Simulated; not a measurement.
# Fe4P2O10, PBE +U: a self-consistent calculation at fixed positions

Program: an electronic-structure code (development build), plane waves with its own PAW datasets. The cell matches entry 1545074 of the Crystallography Open Database, at 1.004 times its volume per atom.

## Input

Lengths are in Å, energies in eV and positions fractional. Keys for the starting density, mixing and convergence are left out.

```yaml
crystal:
  lattice:
    - [-2.671857, 2.671857, 6.23750424]
    - [2.671857, -2.671857, 6.23750424]
    - [2.671857, 2.671857, -6.23750424]
  atoms:
    - { symbol: Fe, position: [0.5, 0.5, 0.0] }
    - { symbol: Fe, position: [0.5, 0.0, 0.0] }
    - { symbol: Fe, position: [0.0, 0.5, 0.5] }
    - { symbol: Fe, position: [0.5, 0.5, 0.5] }
    - { symbol: P, position: [0.875, 0.125, 0.75] }
    - { symbol: P, position: [0.125, 0.875, 0.25] }
    - { symbol: O, position: [0.3025, 0.8075, 0.495] }
    - { symbol: O, position: [0.8075, 0.8125, 0.505] }
    - { symbol: O, position: [0.8125, 0.8075, 0.005] }
    - { symbol: O, position: [0.8075, 0.3025, 0.995] }
    - { symbol: O, position: [0.6975, 0.1925, 0.505] }
    - { symbol: O, position: [0.1925, 0.6975, 0.005] }
    - { symbol: O, position: [0.1875, 0.1925, 0.995] }
    - { symbol: O, position: [0.1925, 0.1875, 0.495] }
    - { symbol: O, position: [0.625, 0.375, 0.25] }
    - { symbol: O, position: [0.375, 0.625, 0.75] }
kpoints:
  mp_grid: { grid: [4, 4, 5], shift: [0.0, 0.0, 0.0] }
magnetization:
  spin_polarized: true
scf:
  occupations: { method: fermi_dirac }
hamiltonian:
  pseudopotentials: { kind: paw }
  xc: pbe
  hubbard:
    projectors: atomic
    sites: [{ species: Fe, l: d, u: 3.82, j: 0.79 }]
total_charge: -1
basis:
  ecutwfc: 420
```

## Result

- Free energy: -25094.5815 eV per cell, -1568.4113 eV per atom (its zero depends on the PAW datasets)
- Energy extrapolated to zero smearing: -25094.5353 eV per cell
- Valence electrons: 135
- k-points at the start of the run: 42 (the crystal's symmetry wasn't imposed)
- Spin: collinear
- Total spin moment of the cell: about 0.0 μB

Electrons near each atom are the smooth valence density's integral over a sphere (radii in Å: Fe 1.40, P 1.39, O 0.95). The spheres may overlap, only waves up to 11 Å⁻¹ are summed, and the values aren't ionic charges. The spin moments are the program's own, from other spheres that don't overlap.

| Atom | Electrons | Spin moment, μB |
|---|---|---|
| Fe 1 | 15.84 | -3.49 |
| Fe 2 | 15.84 | 3.49 |
| Fe 3 | 15.84 | -3.49 |
| Fe 4 | 15.83 | 3.49 |
| P 5 | 9.43 | 0.00 |
| P 6 | 9.43 | 0.00 |
| O 7 | 5.95 | 0.06 |
| O 8 | 5.95 | -0.06 |
| O 9 | 5.95 | 0.06 |
| O 10 | 5.95 | -0.06 |
| O 11 | 5.95 | 0.06 |
| O 12 | 5.95 | -0.06 |
| O 13 | 5.95 | 0.06 |
| O 14 | 5.95 | -0.06 |
| O 15 | 5.74 | 0.00 |
| O 16 | 5.74 | 0.00 |

Long-wave Fourier components of the smooth valence density, as its integral over the cell times exp(-iG·r), in electrons:

| h k l | d, Å | Re | Im |
|---|---|---|---|
| 0 1 0 | 4.912 | -22.4 | 0.00 |
| 0 1 -1 | 4.912 | 22.4 | 0.00 |
| 1 0 0 | 4.912 | -22.4 | 0.00 |
| 1 0 -1 | 4.912 | -22.4 | 0.00 |
| 1 2 -2 | 3.282 | -35.9 | 0.00 |
| 1 2 -1 | 3.282 | -35.9 | 0.00 |
| 2 1 -2 | 3.282 | -35.9 | 0.00 |
| 2 1 -1 | 3.282 | 35.9 | 0.00 |
| 0 2 -1 | 3.232 | -13.8 | 0.00 |
| 1 1 0 | 3.232 | 13.8 | 0.00 |
| 1 1 -2 | 3.232 | -13.8 | 0.00 |
| 2 0 -1 | 3.232 | 13.8 | 0.00 |
| 2 2 -2 | 3.119 | 38.1 | 0.00 |
| 1 -1 1 | 2.672 | -10.7 | 0.00 |

This state isn't known to be the ground state.
